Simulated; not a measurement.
# Cs2FeF6Na, r2SCAN: a self-consistent calculation at fixed positions

Program: an electronic-structure code (development build), plane waves with its own PAW datasets. The cell is a known structure type with other elements put in, at an estimated volume. It was generated, and needn't be a real material.

## Input

Lengths are in Å, energies in eV and positions fractional. Keys for the starting density, mixing and convergence are left out.

```yaml
crystal:
  lattice:
    - [0.0, 4.496506, 4.496506]
    - [4.496506, 0.0, 4.496506]
    - [4.496506, 4.496506, 0.0]
  atoms:
    - { symbol: Cs, position: [0.75, 0.75, 0.75] }
    - { symbol: Cs, position: [0.25, 0.25, 0.25] }
    - { symbol: Fe, position: [0.0, 0.0, 0.0] }
    - { symbol: F, position: [0.7696, 0.7696, 0.2304] }
    - { symbol: F, position: [0.2304, 0.2304, 0.7696] }
    - { symbol: F, position: [0.2304, 0.7696, 0.7696] }
    - { symbol: F, position: [0.7696, 0.2304, 0.2304] }
    - { symbol: F, position: [0.7696, 0.2304, 0.7696] }
    - { symbol: F, position: [0.2304, 0.7696, 0.2304] }
    - { symbol: Na, position: [0.5, 0.5, 0.5] }
kpoints:
  mp_grid: { grid: [4, 4, 4], shift: [0.0, 0.0, 0.0] }
magnetization:
  spin_polarized: false
scf:
  occupations: { method: fermi_dirac }
  lower_state_search: "off"
hamiltonian:
  pseudopotentials: { kind: paw }
  xc: r2scan
basis:
  ecutwfc: 500
```

## Result

- Free energy: -22213.3718 eV per cell, -2221.3372 eV per atom (its zero depends on the PAW datasets)
- Energy extrapolated to zero smearing: -22213.2374 eV per cell
- Valence electrons: 85
- k-points at the start of the run: 8
- Spin: not polarised

Electrons near each atom are the smooth valence density's integral over a sphere (radii in Å: Cs 1.40, Fe 1.40, F 0.96, Na 1.40). The spheres may overlap, only waves up to 11 Å⁻¹ are summed, and the values aren't ionic charges.

| Atom | Electrons |
|---|---|
| Cs 1 | 6.68 |
| Cs 2 | 6.68 |
| Fe 3 | 15.27 |
| F 4 | 6.67 |
| F 5 | 6.67 |
| F 6 | 6.67 |
| F 7 | 6.67 |
| F 8 | 6.67 |
| F 9 | 6.67 |
| Na 10 | 8.24 |

Long-wave Fourier components of the smooth valence density, as the integral over the cell of the density times exp(-iG·r), in electrons:

| h k l | d, Å | Re | Im |
|---|---|---|---|
| 0 0 1 | 5.192 | 10.8 | 0.00 |
| 0 1 0 | 5.192 | 10.8 | 0.00 |
| 1 0 0 | 5.192 | 10.8 | 0.00 |
| 1 1 1 | 5.192 | 10.8 | 0.00 |
| 0 1 1 | 4.497 | 23.3 | 0.00 |
| 1 0 1 | 4.497 | 23.3 | 0.00 |
| 1 1 0 | 4.497 | 23.3 | 0.00 |
| 0 1 -1 | 3.179 | 14.3 | 0.00 |
| 1 0 -1 | 3.179 | 14.3 | 0.00 |
| 1 1 2 | 3.179 | 14.3 | 0.00 |
| 1 -1 0 | 3.179 | 14.3 | 0.00 |
| 1 2 1 | 3.179 | 14.3 | 0.00 |
| 2 1 1 | 3.179 | 14.3 | 0.00 |
| 0 1 2 | 2.712 | 2.95 | 0.00 |

This state isn't known to be the ground state. Spin polarisation was switched off, and a magnetic state may lie much lower.
